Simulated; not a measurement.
# Cl3Ni, LC-ωPBE: a self-consistent calculation at fixed positions

Program: an electronic-structure code (development build), plane waves with its own PAW datasets. The cell is a known structure type with other elements put in, at an estimated volume. It was generated, and needn't be a real material.

## Input

Lengths are in Å, energies in eV and positions fractional. Keys for the starting density, mixing and convergence are left out.

```yaml
crystal:
  lattice:
    - [3.40327147, 0.0, 0.0]
    - [-1.70163623, 2.9473212, 0.0]
    - [0.0, 0.0, 8.33434304]
  atoms:
    - { symbol: Cl, position: [0.0, 0.0, 0.0], spin: 0.0 }
    - { symbol: Cl, position: [0.33333, 0.66667, 0.33333], spin: 0.0 }
    - { symbol: Cl, position: [0.66667, 0.33333, 0.66667], spin: 0.0 }
    - { symbol: Ni, position: [0.0, 0.0, 0.5], spin: 2.0 }
kpoints:
  mp_grid: { grid: [6, 6, 2], shift: [0, 0, 0] }
magnetization:
  spin_polarized: true
scf:
  occupations: { method: gaussian, width: 0.0369 }
hamiltonian:
  pseudopotentials: { kind: paw }
  xc: lc_wpbe
basis:
  ecutwfc: 420
```

## Result

- Free energy: -9084.5076 eV per cell, -2271.1269 eV per atom (its zero depends on the PAW datasets)
- Energy extrapolated to zero smearing: -9084.5076 eV per cell
- Valence electrons: 39
- k-points at the start of the run: 14
- Spin: collinear
- Total spin moment of the cell: about 1.0 μB

Electrons near each atom are the smooth valence density's integral over a sphere (radii in Å: Cl 1.28, Ni 1.38). The spheres may overlap, only waves up to 11 Å⁻¹ are summed, and the values aren't ionic charges. The spin moments are the program's own, from other spheres that don't overlap.

| Atom | Electrons | Spin moment, μB |
|---|---|---|
| Cl 1 | 5.87 | -0.93 |
| Cl 2 | 6.30 | 0.14 |
| Cl 3 | 6.30 | 0.14 |
| Ni 4 | 17.21 | 1.67 |

Long-wave Fourier components of the smooth valence density, as its integral over the cell times exp(-iG·r), in electrons:

| h k l | d, Å | Re | Im |
|---|---|---|---|
| 0 0 1 | 8.334 | -17.2 | 0.00 |
| 0 0 2 | 4.167 | 15.0 | 0.00 |
| 0 1 0 | 2.947 | 13.1 | 0.00 |
| 1 0 0 | 2.947 | 13.4 | 0.00 |
| 1 -1 0 | 2.947 | 13.4 | 0.00 |
| 0 1 1 | 2.779 | -3.79 | 0.00 |
| 0 1 -1 | 2.779 | -13.1 | 0.00 |
| 1 0 1 | 2.779 | -12.8 | 0.00 |
| 1 0 -1 | 2.779 | -3.48 | 0.00 |
| 1 -1 1 | 2.779 | -3.48 | 0.00 |
| 1 -1 -1 | 2.779 | -12.8 | 0.00 |
| 0 0 3 | 2.778 | -3.84 | 0.00 |
| 0 1 2 | 2.406 | 11.6 | 0.00 |
| 0 1 -2 | 2.406 | 18.7 | 0.00 |

This state isn't known to be the ground state.
